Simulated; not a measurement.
# Ba3Bi3Na3, r2SCAN: a self-consistent calculation at fixed positions

Program: an electronic-structure code (development build), plane waves with its own PAW datasets. The cell is strained, with displaced atoms. It was generated, and needn't be a real material.

## Input

Lengths are in Å, energies in eV and positions fractional. Keys for the starting density, mixing and convergence are left out.

```yaml
crystal:
  lattice:
    - [4.350226, 7.199582, 0.172125]
    - [-4.240557, 7.136265, -0.088754]
    - [0.154596, 0.028524, 5.017358]
  atoms:
    - { symbol: Ba, position: [0.412662, 0.585325, 0.004222] }
    - { symbol: Ba, position: [0.584442, 0.980796, 0.02631] }
    - { symbol: Ba, position: [0.996485, 0.401851, 0.002472] }
    - { symbol: Bi, position: [0.000705, 0.00613, 0.971838] }
    - { symbol: Na, position: [0.230989, 0.018591, 0.504158] }
    - { symbol: Na, position: [0.991836, 0.781232, 0.500413] }
    - { symbol: Na, position: [0.742224, 0.253323, 0.484582] }
    - { symbol: Bi, position: [0.671412, 0.662997, 0.450528] }
    - { symbol: Bi, position: [0.322664, 0.329649, 0.533115] }
kpoints:
  mp_grid: { grid: [3, 3, 4], shift: [0.0, 0.0, 0.5] }
magnetization:
  spin_polarized: false
scf:
  occupations: { method: fermi_dirac }
  lower_state_search: "off"
hamiltonian:
  pseudopotentials: { kind: paw }
  xc: r2scan
basis:
  ecutwfc: 500
```

## Result

- Free energy: -59600.3367 eV per cell, -6622.2596 eV per atom (its zero depends on the PAW datasets)
- Energy extrapolated to zero smearing: -59600.3366 eV per cell
- Valence electrons: 102
- k-points at the start of the run: 18
- Spin: not polarised

Electrons near each atom are the smooth valence density's integral over a sphere (radii in Å: Ba 1.40, Bi 1.40, Na 1.40). The spheres may overlap, only waves up to 11 Å⁻¹ are summed, and the values aren't ionic charges.

| Atom | Electrons |
|---|---|
| Ba 1 | 7.36 |
| Ba 2 | 7.38 |
| Ba 3 | 7.40 |
| Bi 4 | 13.04 |
| Na 5 | 8.33 |
| Na 6 | 8.29 |
| Na 7 | 8.29 |
| Bi 8 | 13.07 |
| Bi 9 | 13.03 |

Long-wave Fourier components of the smooth valence density, as the integral over the cell of the density times exp(-iG·r), in electrons:

| h k l | d, Å | Re | Im |
|---|---|---|---|
| 1 0 0 | 7.408 | 4.31 | 0.23 |
| 0 1 0 | 7.314 | 4.23 | -1.56 |
| 1 1 0 | 7.167 | 2.66 | -2.50 |
| 0 0 1 | 5.010 | -15.5 | -0.94 |
| 1 -1 0 | 4.289 | 22.4 | -3.38 |
| 1 0 1 | 4.267 | 14.7 | 3.40 |
| 0 1 -1 | 4.226 | 4.23 | -0.74 |
| 2 1 0 | 4.200 | 19.2 | 4.06 |
| 1 2 0 | 4.149 | 16.0 | -2.45 |
| 1 1 1 | 4.127 | 5.22 | 0.90 |
| 1 1 -1 | 4.086 | 13.2 | -3.59 |
| 0 1 1 | 4.047 | 12.2 | 3.31 |
| 1 0 -1 | 4.042 | 1.92 | -3.29 |
| 2 0 0 | 3.704 | 0.64 | -1.89 |

This state isn't known to be the ground state.
